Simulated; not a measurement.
# Li2P2H4O4, a composed functional: a self-consistent calculation at fixed positions

Program: an electronic-structure code (development build), plane waves with its own PAW datasets. The cell matches entry 2014097 of the Crystallography Open Database, at 1.023 times its volume per atom.

## Input

Lengths are in Å, energies in eV and positions fractional. Keys for the starting density, mixing and convergence are left out.

```yaml
crystal:
  lattice:
    - [0.0, 5.350952, 0.0]
    - [4.713306, -2.675476, 0.0]
    - [2.065608, 0.0, -6.260847]
  atoms:
    - { symbol: Li, position: [0.2503, 0.0, 0.0] }
    - { symbol: Li, position: [0.7497, 0.0, 0.0] }
    - { symbol: P, position: [0.80832, 0.61664, 0.73192] }
    - { symbol: P, position: [0.19168, 0.38336, 0.26808] }
    - { symbol: H, position: [0.663, 0.692, 0.581] }
    - { symbol: H, position: [0.971, 0.308, 0.419] }
    - { symbol: H, position: [0.337, 0.308, 0.419] }
    - { symbol: H, position: [0.029, 0.692, 0.581] }
    - { symbol: O, position: [0.9156, 0.8312, 0.8565] }
    - { symbol: O, position: [0.0844, 0.1688, 0.1435] }
    - { symbol: O, position: [0.6438, 0.2876, 0.8444] }
    - { symbol: O, position: [0.3562, 0.7124, 0.1556] }
kpoints:
  mp_grid: { grid: [4, 4, 3], shift: [0.0, 0.5, 0.5] }
magnetization:
  spin_polarized: false
scf:
  occupations: { method: gaussian, width: 0.0266 }
  lower_state_search: "off"
hamiltonian:
  pseudopotentials: { kind: paw }
  xc: { exchange: { rpbe: 0.48, rpw86: 0.52 }, correlation: pbe }
basis:
  ecutwfc: 420
```

## Result

- Free energy: -4295.3788 eV per cell, -357.9482 eV per atom (its zero depends on the PAW datasets)
- Energy extrapolated to zero smearing: -4295.3788 eV per cell
- Valence electrons: 44
- k-points at the start of the run: 16
- Spin: not polarised

Electrons near each atom are the smooth valence density's integral over a sphere (radii in Å: Li 1.40, P 1.39, H 0.66, O 0.95). The spheres may overlap, only waves up to 11 Å⁻¹ are summed, and the values aren't ionic charges.

| Atom | Electrons |
|---|---|
| Li 1 | 3.61 |
| Li 2 | 3.61 |
| P 3 | 8.17 |
| P 4 | 8.17 |
| H 5 | 0.83 |
| H 6 | 0.83 |
| H 7 | 0.83 |
| H 8 | 0.83 |
| O 9 | 5.94 |
| O 10 | 5.94 |
| O 11 | 5.93 |
| O 12 | 5.93 |

Long-wave Fourier components of the smooth valence density, as the integral over the cell of the density times exp(-iG·r), in electrons:

| h k l | d, Å | Re | Im |
|---|---|---|---|
| 0 0 1 | 6.261 | 14.5 | 0.00 |
| 1 0 0 | 4.593 | 5.59 | 0.00 |
| 1 -1 0 | 4.593 | 5.59 | 0.00 |
| 0 1 0 | 4.476 | 1.78 | 0.00 |
| 0 1 1 | 4.341 | 3.89 | 0.00 |
| 1 0 1 | 4.025 | -15.2 | 0.00 |
| 1 -1 -1 | 4.025 | -15.2 | 0.00 |
| 1 0 -1 | 3.448 | 15.7 | 0.00 |
| 1 -1 1 | 3.448 | 15.7 | 0.00 |
| 0 1 -1 | 3.198 | 9.44 | 0.00 |
| 0 0 2 | 3.130 | -3.71 | 0.00 |
| 0 1 2 | 3.054 | 8.76 | 0.00 |
| 1 0 2 | 2.805 | -9.39 | 0.00 |
| 1 -1 -2 | 2.805 | -9.39 | 0.00 |

This state isn't known to be the ground state.
